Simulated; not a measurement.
# K5SOsO2, PBE: a self-consistent calculation at fixed positions

Program: an electronic-structure code (development build), plane waves with its own PAW datasets. The cell is a known structure type with other elements put in, at an estimated volume. It was generated, and needn't be a real material.

## Input

Lengths are in Å, energies in eV and positions fractional. Keys for the starting density, mixing and convergence are left out.

```yaml
crystal:
  lattice:
    - [5.286453, 0.0, 0.0]
    - [0.0, 5.286453, 0.0]
    - [0.0, 0.0, 9.262245]
  atoms:
    - { symbol: K, position: [0.0, 0.0, 0.5] }
    - { symbol: S, position: [0.5, 0.5, 0.5] }
    - { symbol: K, position: [0.0, 0.5, 0.2558] }
    - { symbol: K, position: [0.5, 0.0, 0.2558] }
    - { symbol: K, position: [0.0, 0.5, 0.7442] }
    - { symbol: K, position: [0.5, 0.0, 0.7442] }
    - { symbol: Os, position: [0.0, 0.0, 0.0] }
    - { symbol: O, position: [0.0, 0.0, 0.2187] }
    - { symbol: O, position: [0.0, 0.0, 0.7813] }
kpoints:
  mp_grid: { grid: [4, 4, 2], shift: [0.5, 0.5, 0.5] }
magnetization:
  spin_polarized: false
scf:
  occupations: { method: fermi_dirac, width: 0.0306 }
  lower_state_search: "off"
hamiltonian:
  pseudopotentials: { kind: paw }
  xc: pbe
basis:
  ecutwfc: 420
```

## Result

- Free energy: -21111.9036 eV per cell, -2345.7671 eV per atom (its zero depends on the PAW datasets)
- Energy extrapolated to zero smearing: -21111.8744 eV per cell
- Valence electrons: 79
- k-points at the start of the run: 3
- Spin: not polarised

Electrons near each atom are the smooth valence density's integral over a sphere (radii in Å: K 1.40, S 1.32, Os 1.40, O 0.95). The spheres may overlap, only waves up to 11 Å⁻¹ are summed, and the values aren't ionic charges.

| Atom | Electrons |
|---|---|
| K 1 | 7.86 |
| S 2 | 5.18 |
| K 3 | 7.86 |
| K 4 | 7.86 |
| K 5 | 7.86 |
| K 6 | 7.86 |
| Os 7 | 14.60 |
| O 8 | 5.59 |
| O 9 | 5.59 |

Long-wave Fourier components of the smooth valence density, as its integral over the cell times exp(-iG·r), in electrons:

| h k l | d, Å | Re | Im |
|---|---|---|---|
| 0 0 1 | 9.262 | 2.30 | 0.00 |
| 0 1 0 | 5.287 | 26.6 | 0.00 |
| 1 0 0 | 5.287 | 26.6 | 0.00 |
| 0 0 2 | 4.631 | -13.0 | 0.00 |
| 0 1 1 | 4.591 | 12.4 | 0.00 |
| 0 1 -1 | 4.591 | 12.4 | 0.00 |
| 1 0 1 | 4.591 | 12.4 | 0.00 |
| 1 0 -1 | 4.591 | 12.4 | 0.00 |
| 1 1 0 | 3.738 | 6.64 | 0.00 |
| 1 -1 0 | 3.738 | 6.64 | 0.00 |
| 0 1 2 | 3.483 | 3.47 | 0.00 |
| 0 1 -2 | 3.483 | 3.47 | 0.00 |
| 1 0 2 | 3.483 | 3.47 | 0.00 |
| 1 0 -2 | 3.483 | 3.47 | 0.00 |

This state isn't known to be the ground state.
